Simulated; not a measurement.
# CsO4, B3LYP5: a self-consistent calculation at fixed positions

Program: an electronic-structure code (development build), plane waves with its own PAW datasets. The system is an isolated atom, molecule or cluster in a periodic box.

## Input

Lengths are in Å, energies in eV and positions fractional. Keys for the starting density, mixing and convergence are left out.

```yaml
crystal:
  lattice:
    - [11.817067, 0.0, 0.0]
    - [0.0, 11.817067, 0.0]
    - [0.0, 0.0, 11.817067]
  atoms:
    - { symbol: Cs, position: [0.5, 0.5, 0.5] }
    - { symbol: O, position: [0.63408404, 0.63408404, 0.63408404] }
    - { symbol: O, position: [0.63408404, 0.36591596, 0.36591596] }
    - { symbol: O, position: [0.36591596, 0.63408404, 0.36591596] }
    - { symbol: O, position: [0.36591596, 0.36591596, 0.63408404] }
kpoints:
  mp_grid: { grid: [1, 1, 1], shift: [0, 0, 0] }
magnetization:
  spin_polarized: true
scf:
  occupations: { method: fermi_dirac, width: 0.0169 }
hamiltonian:
  pseudopotentials: { kind: paw }
  xc: b3lyp5
basis:
  ecutwfc: 420
```

## Result

- Free energy: -7937.6213 eV per cell, -1587.5243 eV per atom (its zero depends on the PAW datasets)
- Valence electrons: 33
- Spin: collinear
- Total spin moment of the cell: about 7.0 μB

Electrons near each atom are the smooth valence density's integral over a sphere (radii in Å: Cs 1.40, O 0.95). The spheres may overlap, only waves up to 11 Å⁻¹ are summed, and the values aren't ionic charges. The spin moments are the program's own, from other spheres that don't overlap.

| Atom | Electrons | Spin moment, μB |
|---|---|---|
| Cs 1 | 6.67 | 0.11 |
| O 2 | 5.13 | 1.64 |
| O 3 | 5.13 | 1.64 |
| O 4 | 5.13 | 1.64 |
| O 5 | 5.13 | 1.64 |

Long-wave Fourier components of the smooth valence density, as its integral over the cell times exp(-iG·r), in electrons:

| h k l | d, Å | Re | Im |
|---|---|---|---|
| 0 0 1 | 11.817 | -23.8 | 0.00 |
| 0 1 0 | 11.817 | -23.8 | 0.00 |
| 1 0 0 | 11.817 | -23.8 | 0.00 |
| 0 1 1 | 8.356 | 17.7 | 0.00 |
| 0 1 -1 | 8.356 | 17.7 | 0.00 |
| 1 0 1 | 8.356 | 17.6 | 0.02 |
| 1 0 -1 | 8.356 | 17.6 | 0.02 |
| 1 1 0 | 8.356 | 17.6 | -0.02 |
| 1 -1 0 | 8.356 | 17.6 | -0.02 |
| 1 1 1 | 6.823 | -13.5 | -9.51 |
| 1 1 -1 | 6.823 | -13.5 | 9.51 |
| 1 -1 1 | 6.823 | -13.5 | 9.51 |
| 1 -1 -1 | 6.823 | -13.5 | -9.51 |
| 0 0 2 | 5.909 | 3.84 | 0.00 |

This state isn't known to be the ground state.
